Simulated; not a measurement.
# C2Rb2Pd, PBE: a self-consistent calculation at fixed positions

Program: an electronic-structure code (development build), plane waves with its own PAW datasets. The cell matches entry 1526412 of the Crystallography Open Database, at 0.974 times its volume per atom.

## Input

Lengths are in Å, energies in eV and positions fractional. Keys for the starting density, mixing and convergence are left out.

```yaml
crystal:
  lattice:
    - [2.655149, 4.598852, 0.0]
    - [-2.655149, 4.598852, 0.0]
    - [0.0, 0.0, 5.241616]
  atoms:
    - { symbol: C, position: [0.0, 0.0, 0.3809] }
    - { symbol: C, position: [0.0, 0.0, 0.6191] }
    - { symbol: Rb, position: [0.3333, 0.3334, 0.2775] }
    - { symbol: Rb, position: [0.6667, 0.6666, 0.7225] }
    - { symbol: Pd, position: [0.0, 0.0, 0.0] }
kpoints:
  mp_grid: { grid: [4, 4, 4], shift: [0.0, 0.0, 0.0] }
magnetization:
  spin_polarized: false
scf:
  occupations: { method: cold, width: 0.1343 }
  lower_state_search: "off"
hamiltonian:
  pseudopotentials: { kind: paw }
  xc: pbe
basis:
  ecutwfc: 420
```

## Result

- Free energy: -14009.2365 eV per cell, -2801.8473 eV per atom (its zero depends on the PAW datasets)
- Energy extrapolated to zero smearing: -14009.2365 eV per cell
- Valence electrons: 44
- k-points at the start of the run: 24
- Spin: not polarised

Electrons near each atom are the smooth valence density's integral over a sphere (radii in Å: C 1.06, Rb 1.40, Pd 1.40). The spheres may overlap, only waves up to 11 Å⁻¹ are summed, and the values aren't ionic charges.

| Atom | Electrons |
|---|---|
| C 1 | 4.32 |
| C 2 | 4.32 |
| Rb 3 | 7.48 |
| Rb 4 | 7.48 |
| Pd 5 | 17.58 |

Long-wave Fourier components of the smooth valence density, as its integral over the cell times exp(-iG·r), in electrons:

| h k l | d, Å | Re | Im |
|---|---|---|---|
| 0 0 1 | 5.242 | 8.26 | 0.00 |
| 0 1 0 | 4.599 | 15.3 | 0.00 |
| 1 1 0 | 4.599 | 15.3 | 0.00 |
| 1 0 0 | 4.599 | 15.3 | 0.00 |
| 0 1 1 | 3.457 | 1.36 | 0.00 |
| 0 1 -1 | 3.457 | 18.2 | 0.00 |
| 1 1 1 | 3.457 | 18.2 | 0.00 |
| 1 1 -1 | 3.457 | 1.36 | 0.00 |
| 1 0 1 | 3.457 | 1.36 | 0.00 |
| 1 0 -1 | 3.457 | 18.2 | 0.00 |
| 1 2 0 | 2.655 | 21.3 | 0.00 |
| 1 -1 0 | 2.655 | 21.3 | 0.00 |
| 2 1 0 | 2.655 | 21.3 | 0.00 |
| 0 0 2 | 2.621 | 4.27 | 0.00 |

This state isn't known to be the ground state.
